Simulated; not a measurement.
# Mg2W2O8, r2SCAN with spin-orbit coupling: a self-consistent calculation at fixed positions

Program: an electronic-structure code (development build), plane waves with its own PAW datasets. The cell matches entry 9013902 of the Crystallography Open Database, at 0.998 times its volume per atom.

## Input

Lengths are in Å, energies in eV and positions fractional. Keys for the starting density, mixing and convergence are left out.

```yaml
crystal:
  lattice:
    - [4.692111, 0.0, 0.0]
    - [0.0, 5.678294, 0.0]
    - [-0.071571, 0.0, 4.940385]
  atoms:
    - { symbol: Mg, position: [0.5, 0.6742, 0.25] }
    - { symbol: Mg, position: [0.5, 0.3258, 0.75] }
    - { symbol: W, position: [0.0, 0.1819, 0.25] }
    - { symbol: W, position: [0.0, 0.8181, 0.75] }
    - { symbol: O, position: [0.216, 0.107, 0.937] }
    - { symbol: O, position: [0.784, 0.107, 0.563] }
    - { symbol: O, position: [0.784, 0.893, 0.063] }
    - { symbol: O, position: [0.216, 0.893, 0.437] }
    - { symbol: O, position: [0.256, 0.3766, 0.397] }
    - { symbol: O, position: [0.744, 0.3766, 0.103] }
    - { symbol: O, position: [0.744, 0.6234, 0.603] }
    - { symbol: O, position: [0.256, 0.6234, 0.897] }
kpoints:
  mp_grid: { grid: [4, 3, 4], shift: [0.0, 0.5, 0.0] }
magnetization:
  noncollinear: true
  spin_orbit: true
scf:
  occupations: { method: cold, width: 0.095 }
hamiltonian:
  pseudopotentials: { kind: paw_fr }
  xc: r2scan
basis:
  ecutwfc: 500
```

## Result

- Free energy: -29158.2588 eV per cell, -2429.8549 eV per atom (its zero depends on the PAW datasets)
- Energy extrapolated to zero smearing: -29158.2588 eV per cell
- Valence electrons: 96
- k-points at the start of the run: 20
- Spin: spinor wavefunctions, with every site's spin moment under 0.01 μB

Electrons near each atom are the smooth valence density's integral over a sphere (radii in Å: Mg 1.40, W 1.40, O 0.95). The spheres may overlap, only waves up to 11 Å⁻¹ are summed, and the values aren't ionic charges.

| Atom | Electrons |
|---|---|
| Mg 1 | 9.46 |
| Mg 2 | 9.46 |
| W 3 | 13.65 |
| W 4 | 13.65 |
| O 5 | 5.84 |
| O 6 | 5.84 |
| O 7 | 5.84 |
| O 8 | 5.84 |
| O 9 | 5.85 |
| O 10 | 5.85 |
| O 11 | 5.85 |
| O 12 | 5.85 |

Long-wave Fourier components of the smooth valence density, as its integral over the cell times exp(-iG·r), in electrons:

| h k l | d, Å | Re | Im |
|---|---|---|---|
| 0 1 0 | 5.678 | 2.79 | 0.00 |
| 1 0 0 | 4.692 | 7.41 | 0.00 |
| 0 1 1 | 3.727 | -5.74 | 0.00 |
| 0 1 -1 | 3.727 | 5.74 | 0.00 |
| 1 1 0 | 3.617 | 17.7 | 0.00 |
| 1 -1 0 | 3.617 | 17.7 | 0.00 |
| 1 1 -1 | 2.934 | 23.7 | 0.00 |
| 1 -1 -1 | 2.934 | -23.7 | 0.00 |
| 1 1 1 | 2.903 | -23.7 | 0.00 |
| 1 -1 1 | 2.903 | 23.7 | 0.00 |
| 0 2 0 | 2.839 | -12.6 | 0.00 |
| 0 0 2 | 2.470 | -8.93 | 0.00 |
| 0 2 1 | 2.462 | -3.79 | 0.00 |
| 0 2 -1 | 2.462 | 3.79 | 0.00 |

This state isn't known to be the ground state.
